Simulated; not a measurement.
# Cu4Se4, a composed functional: a self-consistent calculation at fixed positions

Program: an electronic-structure code (development build), plane waves with its own PAW datasets. The cell is a known structure type with other elements put in, at an estimated volume. It was generated, and needn't be a real material.

## Input

Lengths are in Å, energies in eV and positions fractional. Keys for the starting density, mixing and convergence are left out.

```yaml
crystal:
  lattice:
    - [3.64042673, 0.0, 0.0]
    - [-1.82021337, 3.15270504, 0.0]
    - [0.0, 0.0, 15.48689249]
  atoms:
    - { symbol: Cu, position: [0.33333, 0.66667, 0.177] }
    - { symbol: Cu, position: [0.66666, 0.33333, 0.677] }
    - { symbol: Cu, position: [0.33333, 0.66667, 0.323] }
    - { symbol: Cu, position: [0.66667, 0.33334, 0.823] }
    - { symbol: Se, position: [0.33333, 0.66667, 0.6] }
    - { symbol: Se, position: [0.66666, 0.33333, 0.1] }
    - { symbol: Se, position: [0.33333, 0.66667, 0.9] }
    - { symbol: Se, position: [0.66667, 0.33334, 0.4] }
kpoints:
  mp_grid: { grid: [6, 6, 2], shift: [0.0, 0.0, 0.0] }
magnetization:
  spin_polarized: false
scf:
  occupations: { method: fermi_dirac }
  lower_state_search: "off"
hamiltonian:
  pseudopotentials: { kind: paw }
  xc: { exchange: rpw86, correlation: lda }
basis:
  ecutwfc: 420
```

## Result

- Free energy: -48904.5842 eV per cell, -6113.0730 eV per atom (its zero depends on the PAW datasets)
- Energy extrapolated to zero smearing: -48904.4776 eV per cell
- Valence electrons: 140
- k-points at the start of the run: 14
- Spin: not polarised

Electrons near each atom are the smooth valence density's integral over a sphere (radii in Å: Cu 1.40, Se 1.40). The spheres may overlap, only waves up to 11 Å⁻¹ are summed, and the values aren't ionic charges.

| Atom | Electrons |
|---|---|
| Cu 1 | 18.60 |
| Cu 2 | 18.60 |
| Cu 3 | 18.60 |
| Cu 4 | 18.60 |
| Se 5 | 14.95 |
| Se 6 | 14.95 |
| Se 7 | 14.95 |
| Se 8 | 14.95 |

Long-wave Fourier components of the smooth valence density, as its integral over the cell times exp(-iG·r), in electrons:

| h k l | d, Å | Re | Im |
|---|---|---|---|
| 0 0 2 | 7.743 | -25.5 | 0.00 |
| 0 0 4 | 3.872 | -57.1 | 0.00 |
| 0 1 0 | 3.153 | -52.2 | 0.00 |
| 1 -1 0 | 3.153 | -52.2 | 0.00 |
| 1 0 0 | 3.153 | -52.2 | 0.00 |
| 0 1 1 | 3.089 | 23.1 | 0.00 |
| 0 1 -1 | 3.089 | -23.1 | 0.00 |
| 1 -1 1 | 3.089 | 23.1 | 0.00 |
| 1 -1 -1 | 3.089 | -23.1 | 0.00 |
| 1 0 1 | 3.089 | -23.1 | 0.00 |
| 1 0 -1 | 3.089 | 23.1 | 0.00 |
| 0 1 2 | 2.920 | 10.9 | 0.00 |
| 0 1 -2 | 2.920 | 10.9 | 0.00 |
| 1 -1 2 | 2.920 | 10.9 | 0.00 |

This state isn't known to be the ground state.
